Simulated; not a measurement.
# Ni2Sn2Ti2, r2SCAN: a self-consistent calculation at fixed positions

Program: an electronic-structure code (development build), plane waves with its own PAW datasets. The cell is disordered. It was generated, and needn't be a real material.

## Input

Lengths are in Å, energies in eV and positions fractional. Keys for the starting density, mixing and convergence are left out.

```yaml
crystal:
  lattice:
    - [4.141887, -0.154019, 0.156831]
    - [0.002965, 5.111131, -0.328946]
    - [1.031768, -0.2482, 5.32818]
  atoms:
    - { symbol: Ni, position: [0.732029, 0.132322, 0.090493] }
    - { symbol: Ni, position: [0.183397, 0.472267, 0.331852] }
    - { symbol: Sn, position: [0.368575, 0.28641, 0.69646] }
    - { symbol: Sn, position: [0.161855, 0.970276, 0.309647] }
    - { symbol: Ti, position: [0.578456, 0.781479, 0.591859] }
    - { symbol: Ti, position: [0.888562, 0.624534, 0.979504] }
kpoints:
  mp_grid: { grid: [5, 4, 4], shift: [0.0, 0.5, 0.5] }
magnetization:
  spin_polarized: false
scf:
  occupations: { method: fermi_dirac }
  lower_state_search: "off"
hamiltonian:
  pseudopotentials: { kind: paw }
  xc: r2scan
basis:
  ecutwfc: 500
```

## Result

- Free energy: -28775.1921 eV per cell, -4795.8654 eV per atom (its zero depends on the PAW datasets)
- Energy extrapolated to zero smearing: -28775.0879 eV per cell
- Valence electrons: 88
- k-points at the start of the run: 40
- Spin: not polarised

Electrons near each atom are the smooth valence density's integral over a sphere (radii in Å: Ni 1.38, Sn 1.40, Ti 1.40). The spheres may overlap, only waves up to 11 Å⁻¹ are summed, and the values aren't ionic charges.

| Atom | Electrons |
|---|---|
| Ni 1 | 17.53 |
| Ni 2 | 17.63 |
| Sn 3 | 12.44 |
| Sn 4 | 12.61 |
| Ti 5 | 10.81 |
| Ti 6 | 10.72 |

Long-wave Fourier components of the smooth valence density, as the integral over the cell of the density times exp(-iG·r), in electrons:

| h k l | d, Å | Re | Im |
|---|---|---|---|
| 0 0 1 | 5.261 | -0.73 | -16.1 |
| 0 1 0 | 5.091 | -1.56 | -7.17 |
| 1 0 0 | 4.038 | 1.89 | -4.89 |
| 0 1 -1 | 3.861 | 8.58 | -3.23 |
| 1 0 1 | 3.622 | 0.75 | 8.05 |
| 0 1 1 | 3.485 | 2.76 | -9.55 |
| 1 -1 0 | 3.186 | -2.71 | 9.37 |
| 1 1 0 | 3.141 | -9.94 | 17.6 |
| 1 -1 1 | 3.075 | -3.89 | 5.38 |
| 1 0 -1 | 2.902 | 13.6 | 39.0 |
| 1 1 1 | 2.841 | 13.8 | -2.55 |
| 0 0 2 | 2.631 | -3.31 | -4.52 |
| 1 1 -1 | 2.573 | 0.63 | 17.0 |
| 0 2 0 | 2.546 | 5.24 | -6.43 |

This state isn't known to be the ground state. Spin polarisation was switched off, and a magnetic state may lie much lower.
